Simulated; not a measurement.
# Ce2Pd4Pr4, PBE: a self-consistent calculation at fixed positions

Program: an electronic-structure code (development build), plane waves with its own PAW datasets. The cell is a known structure type with other elements put in, then strained and with its atoms displaced. It was generated, and needn't be a real material.

## Input

Lengths are in Å, energies in eV and positions fractional. Keys for the starting density, mixing and convergence are left out.

```yaml
crystal:
  lattice:
    - [7.665467, 0.048157, -0.042583]
    - [0.048157, 7.894939, -0.050951]
    - [-0.020737, -0.024812, 3.678489]
  atoms:
    - { symbol: Ce, position: [0.009027, 0.993566, 0.984368] }
    - { symbol: Ce, position: [0.511947, 0.500453, 0.007394] }
    - { symbol: Pd, position: [0.377605, 0.882003, 0.006224] }
    - { symbol: Pd, position: [0.129043, 0.367244, 0.012781] }
    - { symbol: Pd, position: [0.632582, 0.116429, 0.980115] }
    - { symbol: Pd, position: [0.865928, 0.616511, 0.001624] }
    - { symbol: Pr, position: [0.174612, 0.668165, 0.518624] }
    - { symbol: Pr, position: [0.32719, 0.166928, 0.500384] }
    - { symbol: Pr, position: [0.822439, 0.329455, 0.476691] }
    - { symbol: Pr, position: [0.672288, 0.829032, 0.505365] }
kpoints:
  mp_grid: { grid: [3, 3, 5], shift: [0.5, 0.0, 0.5] }
magnetization:
  spin_polarized: false
scf:
  occupations: { method: fermi_dirac }
  lower_state_search: "off"
hamiltonian:
  pseudopotentials: { kind: paw }
  xc: pbe
basis:
  ecutwfc: 420
```

## Result

- Free energy: -68783.6697 eV per cell, -6878.3670 eV per atom (its zero depends on the PAW datasets)
- Energy extrapolated to zero smearing: -68782.7272 eV per cell
- Valence electrons: 148
- k-points at the start of the run: 23
- Spin: not polarised

Electrons near each atom are the smooth valence density's integral over a sphere (radii in Å: Ce 1.40, Pd 1.40, Pr 1.40). The spheres may overlap, only waves up to 11 Å⁻¹ are summed, and the values aren't ionic charges.

| Atom | Electrons |
|---|---|
| Ce 1 | 9.51 |
| Ce 2 | 9.52 |
| Pd 3 | 17.50 |
| Pd 4 | 17.45 |
| Pd 5 | 17.48 |
| Pd 6 | 17.48 |
| Pr 7 | 10.57 |
| Pr 8 | 10.62 |
| Pr 9 | 10.61 |
| Pr 10 | 10.62 |

Long-wave Fourier components of the smooth valence density, as its integral over the cell times exp(-iG·r), in electrons:

| h k l | d, Å | Re | Im |
|---|---|---|---|
| 0 1 0 | 7.894 | 1.15 | -0.59 |
| 1 0 0 | 7.665 | -1.05 | 1.37 |
| 1 1 0 | 5.533 | -23.3 | -3.02 |
| 1 -1 0 | 5.466 | -21.5 | -0.54 |
| 0 2 0 | 3.947 | -0.17 | 0.23 |
| 2 0 0 | 3.832 | -7.83 | -1.93 |
| 0 0 1 | 3.678 | 36.9 | 0.30 |
| 1 2 0 | 3.527 | 15.4 | 2.00 |
| 1 -2 0 | 3.492 | -18.6 | 1.73 |
| 2 1 0 | 3.464 | -15.1 | 0.60 |
| 2 -1 0 | 3.431 | 17.4 | -1.51 |
| 0 1 -1 | 3.351 | 1.64 | -3.13 |
| 1 0 -1 | 3.330 | 0.64 | 1.75 |
| 0 1 1 | 3.317 | -0.29 | 1.99 |

This state isn't known to be the ground state.
